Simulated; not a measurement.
# SO4Mn, revPBE0: a self-consistent calculation at fixed positions

Program: an electronic-structure code (development build), plane waves with its own PAW datasets. The cell is a known structure type with other elements put in, then strained and with its atoms displaced. It was generated, and needn't be a real material.

## Input

Lengths are in Å, energies in eV and positions fractional. Keys for the starting density, mixing and convergence are left out.

```yaml
crystal:
  lattice:
    - [-0.081846, 3.722401, 3.716044]
    - [3.467309, 0.028654, 3.605544]
    - [3.548604, 3.693196, -0.052641]
  atoms:
    - { symbol: S, position: [0.001146, 0.020585, 0.040817], spin: 0.0 }
    - { symbol: O, position: [0.901703, 0.886216, 0.853281], spin: 0.0 }
    - { symbol: O, position: [0.849446, 0.885785, 0.346341], spin: 0.0 }
    - { symbol: O, position: [0.353673, 0.887522, 0.843166], spin: 0.0 }
    - { symbol: O, position: [0.894341, 0.36736, 0.858551], spin: 0.0 }
    - { symbol: Mn, position: [0.74325, 0.771531, 0.755816], spin: 4.5 }
kpoints:
  mp_grid: { grid: [3, 3, 3], shift: [0, 0, 0] }
magnetization:
  spin_polarized: true
scf:
  occupations: { method: methfessel_paxton, width: 0.0369 }
hamiltonian:
  pseudopotentials: { kind: paw }
  xc: revpbe0
basis:
  ecutwfc: 420
```

## Result

The hybrid ran on the mesh above. Its free energy and density were then corrected to a 4×5×4 mesh, by adding the change that a revPBE run showed between the two meshes.

- Free energy: -7070.3139 eV per cell, -1178.3857 eV per atom (its zero depends on the PAW datasets)
- Valence electrons: 45
- k-points at the start of the run: 14
- Spin: collinear
- Total spin moment of the cell: about 5.2 μB

Electrons near each atom are the smooth valence density's integral over a sphere (radii in Å: S 1.32, O 0.95, Mn 1.40). The spheres may overlap, only waves up to 11 Å⁻¹ are summed, and the values aren't ionic charges. The spin moments are the program's own, from other spheres that don't overlap.

| Atom | Electrons | Spin moment, μB |
|---|---|---|
| S 1 | 9.40 | 0.08 |
| O 2 | 6.04 | 0.13 |
| O 3 | 6.24 | 0.06 |
| O 4 | 6.00 | 0.08 |
| O 5 | 6.15 | 0.06 |
| Mn 6 | 17.70 | 3.03 |

Long-wave Fourier components of the smooth valence density, as its integral over the cell times exp(-iG·r), in electrons:

| h k l | d, Å | Re | Im |
|---|---|---|---|
| 1 0 0 | 4.290 | 11.4 | 18.5 |
| 0 0 1 | 4.246 | 10.3 | 19.7 |
| 1 1 1 | 4.161 | 11.0 | -17.8 |
| 0 1 0 | 4.119 | 13.3 | 17.8 |
| 1 0 1 | 3.693 | -5.00 | -0.13 |
| 1 1 0 | 3.684 | -7.78 | 0.56 |
| 0 1 1 | 3.546 | -8.10 | 1.07 |
| 2 1 1 | 2.629 | 11.1 | -0.66 |
| 1 0 -1 | 2.614 | 10.8 | -0.56 |
| 0 1 -1 | 2.588 | 10.8 | -1.40 |
| 1 1 2 | 2.558 | 10.4 | -2.27 |
| 1 -1 0 | 2.557 | 10.8 | 2.22 |
| 1 2 1 | 2.499 | 10.0 | -1.41 |
| 2 1 0 | 2.252 | -4.65 | -4.43 |

This state isn't known to be the ground state.
